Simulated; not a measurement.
# IrSiCu2S4, r2SCAN: a self-consistent calculation at fixed positions

Program: an electronic-structure code (development build), plane waves with its own PAW datasets. The cell is a known structure type with other elements put in, at an estimated volume. It was generated, and needn't be a real material.

## Input

Lengths are in Å, energies in eV and positions fractional. Keys for the starting density, mixing and convergence are left out.

```yaml
crystal:
  lattice:
    - [0.0, 5.32420749, 0.0]
    - [5.32420749, 0.0, 0.0]
    - [2.66210374, 2.66210374, -5.21659926]
  atoms:
    - { symbol: Ir, position: [0.0, 0.0, 0.0] }
    - { symbol: Si, position: [0.5, 0.5, 0.0] }
    - { symbol: Cu, position: [0.75, 0.25, 0.5] }
    - { symbol: Cu, position: [0.25, 0.75, 0.5] }
    - { symbol: S, position: [0.3931, 0.3931, 0.7534] }
    - { symbol: S, position: [0.6069, 0.1465, 0.2466] }
    - { symbol: S, position: [0.8535, 0.8535, 0.7534] }
    - { symbol: S, position: [0.1465, 0.6069, 0.2466] }
kpoints:
  mp_grid: { grid: [4, 4, 4], shift: [0.0, 0.0, 0.5] }
magnetization:
  spin_polarized: false
scf:
  occupations: { method: methfessel_paxton, width: 0.2261 }
  lower_state_search: "off"
hamiltonian:
  pseudopotentials: { kind: paw }
  xc: r2scan
basis:
  ecutwfc: 500
```

## Result

- Free energy: -29475.5716 eV per cell, -3684.4465 eV per atom (its zero depends on the PAW datasets)
- Energy extrapolated to zero smearing: -29475.5738 eV per cell
- Valence electrons: 83
- k-points at the start of the run: 11
- Spin: not polarised

Electrons near each atom are the smooth valence density's integral over a sphere (radii in Å: Ir 1.40, Si 1.40, Cu 1.40, S 1.32). The spheres may overlap, only waves up to 11 Å⁻¹ are summed, and the values aren't ionic charges.

| Atom | Electrons |
|---|---|
| Ir 1 | 15.98 |
| Si 2 | 4.02 |
| Cu 3 | 18.73 |
| Cu 4 | 18.73 |
| S 5 | 5.56 |
| S 6 | 5.56 |
| S 7 | 5.56 |
| S 8 | 5.56 |

Long-wave Fourier components of the smooth valence density, as its integral over the cell times exp(-iG·r), in electrons:

| h k l | d, Å | Re | Im |
|---|---|---|---|
| 0 0 1 | 5.217 | -17.4 | 0.00 |
| 0 1 0 | 4.742 | 9.73 | 0.00 |
| 0 1 1 | 4.742 | 9.73 | 0.00 |
| 1 0 0 | 4.742 | 9.73 | 0.00 |
| 1 0 1 | 4.742 | 9.73 | 0.00 |
| 1 -1 0 | 3.765 | -18.0 | 0.00 |
| 1 1 1 | 3.765 | -18.0 | 0.00 |
| 1 1 2 | 3.053 | 40.5 | -10.5 |
| 1 -1 1 | 3.053 | 40.5 | 10.5 |
| 1 -1 -1 | 3.053 | 40.5 | -10.5 |
| 1 1 0 | 3.053 | 40.5 | 10.5 |
| 0 1 2 | 2.912 | 9.65 | 0.00 |
| 0 1 -1 | 2.912 | 9.65 | 0.00 |
| 1 0 2 | 2.912 | 9.65 | 0.00 |

This state isn't known to be the ground state.
